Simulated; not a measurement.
# O4F4In4, a composed functional: a self-consistent calculation at fixed positions

Program: an electronic-structure code (development build), plane waves with its own PAW datasets. The cell matches entry 2107211 of the Crystallography Open Database, at 1.014 times its volume per atom.

## Input

Lengths are in Å, energies in eV and positions fractional. Keys for the starting density, mixing and convergence are left out.

```yaml
crystal:
  lattice:
    - [-4.196737, 0.0, 3.535284]
    - [4.196737, 0.0, 3.535284]
    - [0.0, 5.115841, 3.535284]
  atoms:
    - { symbol: O, position: [0.7382, 0.9882, 0.5236] }
    - { symbol: O, position: [0.0118, 0.2618, 0.9764] }
    - { symbol: O, position: [0.2618, 0.0118, 0.4764] }
    - { symbol: O, position: [0.9882, 0.7382, 0.0236] }
    - { symbol: F, position: [0.5, 0.5, 0.0] }
    - { symbol: F, position: [0.0, 0.5, 0.5] }
    - { symbol: F, position: [0.5, 0.5, 0.5] }
    - { symbol: F, position: [0.5, 0.0, 0.0] }
    - { symbol: In, position: [0.6742, 0.3258, 0.25] }
    - { symbol: In, position: [0.0758, 0.9242, 0.25] }
    - { symbol: In, position: [0.3258, 0.6742, 0.75] }
    - { symbol: In, position: [0.9242, 0.0758, 0.75] }
kpoints:
  mp_grid: { grid: [4, 4, 4], shift: [0.5, 0.5, 0.0] }
magnetization:
  spin_polarized: false
scf:
  occupations: { method: methfessel_paxton, width: 0.0174 }
  lower_state_search: "off"
hamiltonian:
  pseudopotentials: { kind: paw }
  xc: { exchange: r2scan, correlation: pbesol }
basis:
  ecutwfc: 500
```

## Result

- Free energy: -28014.5686 eV per cell, -2334.5474 eV per atom (its zero depends on the PAW datasets)
- Energy extrapolated to zero smearing: -28014.5686 eV per cell
- Valence electrons: 104
- k-points at the start of the run: 15
- Spin: not polarised

Electrons near each atom are the smooth valence density's integral over a sphere (radii in Å: O 0.95, F 0.96, In 1.40). The spheres may overlap, only waves up to 11 Å⁻¹ are summed, and the values aren't ionic charges.

| Atom | Electrons |
|---|---|
| O 1 | 5.77 |
| O 2 | 5.77 |
| O 3 | 5.77 |
| O 4 | 5.77 |
| F 5 | 6.78 |
| F 6 | 6.78 |
| F 7 | 6.78 |
| F 8 | 6.78 |
| In 9 | 11.50 |
| In 10 | 11.50 |
| In 11 | 11.50 |
| In 12 | 11.50 |

Long-wave Fourier components of the smooth valence density, as its integral over the cell times exp(-iG·r), in electrons:

| h k l | d, Å | Re | Im |
|---|---|---|---|
| 0 1 0 | 4.781 | 5.81 | 0.00 |
| 0 1 1 | 4.781 | -5.81 | 0.00 |
| 1 0 0 | 4.781 | 5.81 | 0.00 |
| 1 0 1 | 4.781 | 5.81 | 0.00 |
| 1 -1 1 | 3.245 | -28.7 | 0.00 |
| 1 -1 -1 | 3.245 | 28.7 | 0.00 |
| 1 1 0 | 2.908 | 26.7 | 0.00 |
| 1 1 2 | 2.908 | -26.7 | 0.00 |
| 0 1 2 | 2.885 | -6.37 | 0.00 |
| 0 1 -1 | 2.885 | 6.37 | 0.00 |
| 1 0 2 | 2.885 | -6.37 | 0.00 |
| 1 0 -1 | 2.885 | -6.37 | 0.00 |
| 0 2 1 | 2.704 | 5.30 | 0.00 |
| 2 0 1 | 2.704 | -5.30 | 0.00 |

This state isn't known to be the ground state.
